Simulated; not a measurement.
# Zn2Al4O8, PBE: a self-consistent calculation at fixed positions

Program: an electronic-structure code (development build), plane waves with its own PAW datasets. The cell is a slab in vacuum. It was generated, and needn't be a real material.

## Input

Lengths are in Å, energies in eV and positions fractional. Keys for the starting density, mixing and convergence are left out.

```yaml
crystal:
  lattice:
    - [5.652906, 0.0, 0.0]
    - [2.911703, -4.887109, 0.0]
    - [0.0, 0.0, 16.307974]
  atoms:
    - { symbol: Zn, position: [0.30865, 0.299, 0.141154] }
    - { symbol: Zn, position: [0.959555, 0.97428, 0.074433] }
    - { symbol: Al, position: [0.807497, 0.774549, 0.252275] }
    - { symbol: Al, position: [0.643921, 0.617333, 0.108502] }
    - { symbol: Al, position: [0.31122, 0.766615, 0.255304] }
    - { symbol: Al, position: [0.811604, 0.284206, 0.251793] }
    - { symbol: O, position: [0.47381, 0.475304, 0.18693] }
    - { symbol: O, position: [0.956497, 0.970345, 0.194447] }
    - { symbol: O, position: [0.929081, 0.475691, 0.18242] }
    - { symbol: O, position: [0.771178, 0.339015, 0.034928] }
    - { symbol: O, position: [0.303653, 0.300543, 0.028939] }
    - { symbol: O, position: [0.7872, 0.774824, 0.036934] }
    - { symbol: O, position: [0.50335, 0.911709, 0.18686] }
    - { symbol: O, position: [0.337585, 0.77966, 0.037906] }
kpoints:
  mp_grid: { grid: [4, 4, 1], shift: [0.0, 0.0, 0.0] }
magnetization:
  spin_polarized: false
scf:
  occupations: { method: fermi_dirac }
  lower_state_search: "off"
hamiltonian:
  pseudopotentials: { kind: paw }
  xc: pbe
basis:
  ecutwfc: 420
```

## Result

- Free energy: -13322.3953 eV per cell, -951.5997 eV per atom (its zero depends on the PAW datasets)
- Energy extrapolated to zero smearing: -13322.2572 eV per cell
- Valence electrons: 84
- k-points at the start of the run: 10
- Spin: not polarised

Electrons near each atom are the smooth valence density's integral over a sphere (radii in Å: Zn 1.40, Al 1.40, O 0.95). The spheres may overlap, only waves up to 11 Å⁻¹ are summed, and the values aren't ionic charges.

| Atom | Electrons |
|---|---|
| Zn 1 | 12.21 |
| Zn 2 | 11.99 |
| Al 3 | 3.00 |
| Al 4 | 4.12 |
| Al 5 | 2.76 |
| Al 6 | 2.97 |
| O 7 | 5.87 |
| O 8 | 5.83 |
| O 9 | 5.88 |
| O 10 | 5.51 |
| O 11 | 5.29 |
| O 12 | 5.46 |
| O 13 | 5.82 |
| O 14 | 5.47 |

Long-wave Fourier components of the smooth valence density, as its integral over the cell times exp(-iG·r), in electrons:

| h k l | d, Å | Re | Im |
|---|---|---|---|
| 0 0 1 | 16.308 | 52.5 | -51.5 |
| 0 0 2 | 8.154 | 2.75 | -47.9 |
| 0 0 3 | 5.436 | -10.8 | -16.3 |
| 1 1 0 | 4.930 | 2.26 | 4.54 |
| 0 1 0 | 4.887 | 2.27 | -2.25 |
| 1 0 0 | 4.856 | 2.42 | -0.31 |
| 1 1 1 | 4.719 | 4.87 | 3.93 |
| 1 1 -1 | 4.719 | -0.96 | 4.05 |
| 0 1 1 | 4.681 | 0.80 | -2.69 |
| 0 1 -1 | 4.681 | 4.73 | -1.94 |
| 1 0 1 | 4.654 | 1.81 | -1.19 |
| 1 0 -1 | 4.654 | 3.61 | -0.37 |
| 1 1 2 | 4.219 | 9.15 | 1.55 |
| 1 1 -2 | 4.219 | -1.93 | 0.49 |

This state isn't known to be the ground state.
